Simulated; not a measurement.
# Cs2Sb2O4, r2SCAN: a self-consistent calculation at fixed positions

Program: an electronic-structure code (development build), plane waves with its own PAW datasets. The cell is strained, with displaced atoms. It was generated, and needn't be a real material.

## Input

Lengths are in Å, energies in eV and positions fractional. Keys for the starting density, mixing and convergence are left out.

```yaml
crystal:
  lattice:
    - [4.093744, 4.935331, 0.014988]
    - [4.078415, -4.922622, 0.006003]
    - [2.959872, 0.00027, -4.765282]
  atoms:
    - { symbol: Cs, position: [0.657007, 0.367663, 0.750239] }
    - { symbol: Cs, position: [0.357502, 0.649661, 0.232145] }
    - { symbol: Sb, position: [0.087752, 0.923664, 0.731978] }
    - { symbol: Sb, position: [0.93773, 0.089234, 0.230855] }
    - { symbol: O, position: [0.801933, 0.885068, 0.696868] }
    - { symbol: O, position: [0.121995, 0.194659, 0.817228] }
    - { symbol: O, position: [0.188137, 0.113062, 0.337531] }
    - { symbol: O, position: [0.872944, 0.799189, 0.203357] }
kpoints:
  mp_grid: { grid: [3, 3, 4], shift: [0.5, 0.5, 0.5] }
magnetization:
  spin_polarized: false
scf:
  occupations: { method: cold, width: 0.1767 }
  lower_state_search: "off"
hamiltonian:
  pseudopotentials: { kind: paw }
  xc: r2scan
basis:
  ecutwfc: 500
```

## Result

- Free energy: -26646.3242 eV per cell, -3330.7905 eV per atom (its zero depends on the PAW datasets)
- Energy extrapolated to zero smearing: -26646.3242 eV per cell
- Valence electrons: 72
- k-points at the start of the run: 18
- Spin: not polarised

Electrons near each atom are the smooth valence density's integral over a sphere (radii in Å: Cs 1.40, Sb 1.40, O 0.95). The spheres may overlap, only waves up to 11 Å⁻¹ are summed, and the values aren't ionic charges.

| Atom | Electrons |
|---|---|
| Cs 1 | 6.69 |
| Cs 2 | 6.69 |
| Sb 3 | 13.75 |
| Sb 4 | 13.74 |
| O 5 | 5.77 |
| O 6 | 5.80 |
| O 7 | 5.88 |
| O 8 | 5.75 |

Long-wave Fourier components of the smooth valence density, as the integral over the cell of the density times exp(-iG·r), in electrons:

| h k l | d, Å | Re | Im |
|---|---|---|---|
| 1 0 0 | 5.692 | 26.6 | -1.07 |
| 0 1 0 | 5.672 | 25.7 | -0.24 |
| 1 -1 0 | 4.929 | 29.4 | -0.29 |
| 1 0 1 | 4.812 | 0.43 | 0.62 |
| 0 1 1 | 4.809 | -2.37 | -0.30 |
| 0 0 1 | 4.773 | -0.10 | 0.31 |
| 1 1 1 | 3.975 | 0.00 | 0.26 |
| 1 1 0 | 3.477 | 19.2 | -3.36 |
| 1 -1 -1 | 3.432 | -15.8 | 3.33 |
| 1 -1 1 | 3.426 | 14.5 | 2.41 |
| 2 0 1 | 3.098 | 27.0 | -1.07 |
| 0 2 1 | 3.090 | -28.0 | 0.60 |
| 1 0 -1 | 3.066 | -0.77 | 1.74 |
| 0 1 -1 | 3.061 | -0.52 | -1.20 |

This state isn't known to be the ground state.
